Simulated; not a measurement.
# C2I2O4Pb2, a composed functional: a self-consistent calculation at fixed positions

Program: an electronic-structure code (development build), plane waves with its own PAW datasets. The cell is a known structure type with other elements put in, then strained and with its atoms displaced. It was generated, and needn't be a real material.

## Input

Lengths are in Å, energies in eV and positions fractional. Keys for the starting density, mixing and convergence are left out.

```yaml
crystal:
  lattice:
    - [3.211453, 3.173569, 0.00076]
    - [3.20716, -3.169225, -0.000103]
    - [0.927124, -0.000751, -10.136591]
  atoms:
    - { symbol: C, position: [0.632916, 0.359995, 0.496174] }
    - { symbol: C, position: [0.368641, 0.622636, 0.498902] }
    - { symbol: I, position: [0.280933, 0.262666, 0.878853] }
    - { symbol: I, position: [0.714945, 0.726312, 0.11886] }
    - { symbol: O, position: [0.803165, 0.325816, 0.607983] }
    - { symbol: O, position: [0.66685, 0.208584, 0.386473] }
    - { symbol: O, position: [0.197617, 0.672163, 0.392811] }
    - { symbol: O, position: [0.325374, 0.808035, 0.607432] }
    - { symbol: Pb, position: [0.764692, 0.770508, 0.772623] }
    - { symbol: Pb, position: [0.214551, 0.22252, 0.222111] }
kpoints:
  mp_grid: { grid: [3, 3, 1], shift: [0, 0, 0] }
magnetization:
  spin_polarized: false
scf:
  occupations: { method: fermi_dirac, width: 0.0616 }
hamiltonian:
  pseudopotentials: { kind: paw }
  xc: { exchange: pbesol, correlation: pbesol, exx: { coeff: 0.084 } }
basis:
  ecutwfc: 420
```

## Result

The hybrid ran on the mesh above. Its free energy and density were then corrected to a 4×4×2 mesh, by adding the change that a PBEsol run showed between the two meshes.

- Free energy: -41158.4184 eV per cell, -4115.8418 eV per atom (its zero depends on the PAW datasets)
- Valence electrons: 94
- k-points at the start of the run: 5
- Spin: not polarised

Electrons near each atom are the smooth valence density's integral over a sphere (radii in Å: C 1.06, I 1.40, O 0.95, Pb 1.40). The spheres may overlap, only waves up to 11 Å⁻¹ are summed, and the values aren't ionic charges.

| Atom | Electrons |
|---|---|
| C 1 | 4.54 |
| C 2 | 4.42 |
| I 3 | 15.10 |
| I 4 | 15.10 |
| O 5 | 5.67 |
| O 6 | 5.76 |
| O 7 | 5.72 |
| O 8 | 5.65 |
| Pb 9 | 11.71 |
| Pb 10 | 11.71 |

Long-wave Fourier components of the smooth valence density, as its integral over the cell times exp(-iG·r), in electrons:

| h k l | d, Å | Re | Im |
|---|---|---|---|
| 0 0 1 | 10.137 | 1.91 | -0.01 |
| 0 0 2 | 5.068 | -8.05 | -0.41 |
| 1 0 0 | 4.505 | -7.77 | 0.01 |
| 0 1 0 | 4.499 | -5.54 | -0.43 |
| 1 0 1 | 4.218 | -0.46 | -0.72 |
| 0 1 1 | 4.214 | 1.26 | 0.51 |
| 1 0 -1 | 4.023 | 3.33 | 0.73 |
| 0 1 -1 | 4.018 | 5.24 | -0.58 |
| 1 0 2 | 3.480 | 11.3 | -0.91 |
| 0 1 2 | 3.478 | 11.8 | 0.24 |
| 0 0 3 | 3.379 | -17.5 | -0.63 |
| 1 0 -2 | 3.265 | -22.4 | 0.09 |
| 0 1 -2 | 3.262 | -23.0 | 0.26 |
| 1 1 0 | 3.196 | -18.1 | -2.19 |

This state isn't known to be the ground state.
